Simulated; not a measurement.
# KIn3Mg, PBE: a self-consistent calculation at fixed positions

Program: an electronic-structure code (development build), plane waves with its own PAW datasets. The cell is a known structure type with other elements put in, then strained and with its atoms displaced. It was generated, and needn't be a real material.

## Input

Lengths are in Å, energies in eV and positions fractional. Keys for the starting density, mixing and convergence are left out.

```yaml
crystal:
  lattice:
    - [-0.010157, 4.731139, 0.01497]
    - [4.589917, -0.010157, 0.023306]
    - [2.258498, 2.340334, -6.223043]
  atoms:
    - { symbol: K, position: [0.013712, 0.996549, 0.999674] }
    - { symbol: In, position: [0.620512, 0.615849, 0.777135] }
    - { symbol: In, position: [0.410617, 0.3952, 0.225467] }
    - { symbol: In, position: [0.751954, 0.265536, 0.499075] }
    - { symbol: Mg, position: [0.236954, 0.749387, 0.503561] }
kpoints:
  mp_grid: { grid: [4, 4, 3], shift: [0.5, 0.0, 0.0] }
magnetization:
  spin_polarized: false
scf:
  occupations: { method: fermi_dirac, width: 0.1275 }
  lower_state_search: "off"
hamiltonian:
  pseudopotentials: { kind: paw }
  xc: pbe
basis:
  ecutwfc: 420
```

## Result

- Free energy: -20255.5015 eV per cell, -4051.1003 eV per atom (its zero depends on the PAW datasets)
- Energy extrapolated to zero smearing: -20255.4444 eV per cell
- Valence electrons: 58
- k-points at the start of the run: 24
- Spin: not polarised

Electrons near each atom are the smooth valence density's integral over a sphere (radii in Å: K 1.40, In 1.40, Mg 1.40). The spheres may overlap, only waves up to 11 Å⁻¹ are summed, and the values aren't ionic charges.

| Atom | Electrons |
|---|---|
| K 1 | 7.87 |
| In 2 | 11.57 |
| In 3 | 11.56 |
| In 4 | 11.52 |
| Mg 5 | 8.92 |

Long-wave Fourier components of the smooth valence density, as its integral over the cell times exp(-iG·r), in electrons:

| h k l | d, Å | Re | Im |
|---|---|---|---|
| 0 0 1 | 6.242 | -8.97 | 0.10 |
| 1 0 0 | 4.433 | -8.21 | 2.62 |
| 1 0 1 | 4.415 | -8.39 | -0.66 |
| 0 1 0 | 4.322 | -9.47 | -0.89 |
| 0 1 1 | 4.294 | -7.42 | 2.32 |
| 1 -1 0 | 3.301 | 6.22 | -2.88 |
| 1 1 1 | 3.287 | 6.07 | -2.25 |
| 1 0 -1 | 3.135 | 11.8 | -1.83 |
| 0 0 2 | 3.121 | 5.38 | 0.04 |
| 1 0 2 | 3.115 | 14.1 | -0.79 |
| 0 1 -1 | 3.099 | 14.0 | 0.48 |
| 0 1 2 | 3.067 | 12.8 | -0.84 |
| 1 1 0 | 2.922 | 22.3 | -0.95 |
| 1 -1 1 | 2.922 | 21.1 | 0.42 |

This state isn't known to be the ground state.
